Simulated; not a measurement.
# HGe2, r2SCAN: a self-consistent calculation at fixed positions

Program: an electronic-structure code (development build), plane waves with its own PAW datasets. The cell is a known structure type with other elements put in, at an estimated volume. It was generated, and needn't be a real material.

## Input

Lengths are in Å, energies in eV and positions fractional. Keys for the starting density, mixing and convergence are left out.

```yaml
crystal:
  lattice:
    - [0.0, 3.064919, 0.0]
    - [3.064919, 0.0, 0.0]
    - [1.53246, 1.53246, -4.117331]
  atoms:
    - { symbol: H, position: [0.0, 0.0, 0.0] }
    - { symbol: Ge, position: [0.333, 0.333, 0.334] }
    - { symbol: Ge, position: [0.667, 0.667, 0.666] }
kpoints:
  mp_grid: { grid: [6, 6, 5], shift: [0.5, 0.5, 0.5] }
magnetization:
  spin_polarized: false
scf:
  occupations: { method: fermi_dirac }
  lower_state_search: "off"
hamiltonian:
  pseudopotentials: { kind: paw }
  xc: r2scan
basis:
  ecutwfc: 500
```

## Result

- Free energy: -8618.7989 eV per cell, -2872.9330 eV per atom (its zero depends on the PAW datasets)
- Energy extrapolated to zero smearing: -8618.7762 eV per cell
- Valence electrons: 29
- k-points at the start of the run: 54
- Spin: not polarised

Electrons near each atom are the smooth valence density's integral over a sphere (radii in Å: H 0.66, Ge 1.40). The spheres may overlap, only waves up to 11 Å⁻¹ are summed, and the values aren't ionic charges.

| Atom | Electrons |
|---|---|
| H 1 | 0.53 |
| Ge 2 | 13.03 |
| Ge 3 | 13.03 |

Long-wave Fourier components of the smooth valence density, as its integral over the cell times exp(-iG·r), in electrons:

| h k l | d, Å | Re | Im |
|---|---|---|---|
| 0 0 1 | 4.117 | -10.4 | 0.00 |
| 0 1 1 | 2.872 | -8.71 | 0.00 |
| 1 0 1 | 2.872 | -8.71 | 0.00 |
| 0 1 0 | 2.872 | -8.71 | 0.00 |
| 1 0 0 | 2.872 | -8.71 | 0.00 |
| 1 1 1 | 2.167 | 16.0 | 0.00 |
| 1 -1 0 | 2.167 | 16.0 | 0.00 |
| 0 0 2 | 2.059 | -6.74 | 0.00 |
| 1 0 2 | 2.045 | 15.2 | 0.00 |
| 0 1 2 | 2.045 | 15.2 | 0.00 |
| 0 1 -1 | 2.045 | 15.2 | 0.00 |
| 1 0 -1 | 2.045 | 15.2 | 0.00 |
| 1 1 2 | 1.918 | -6.68 | 0.00 |
| 1 -1 1 | 1.918 | -6.67 | 0.00 |

This state isn't known to be the ground state.
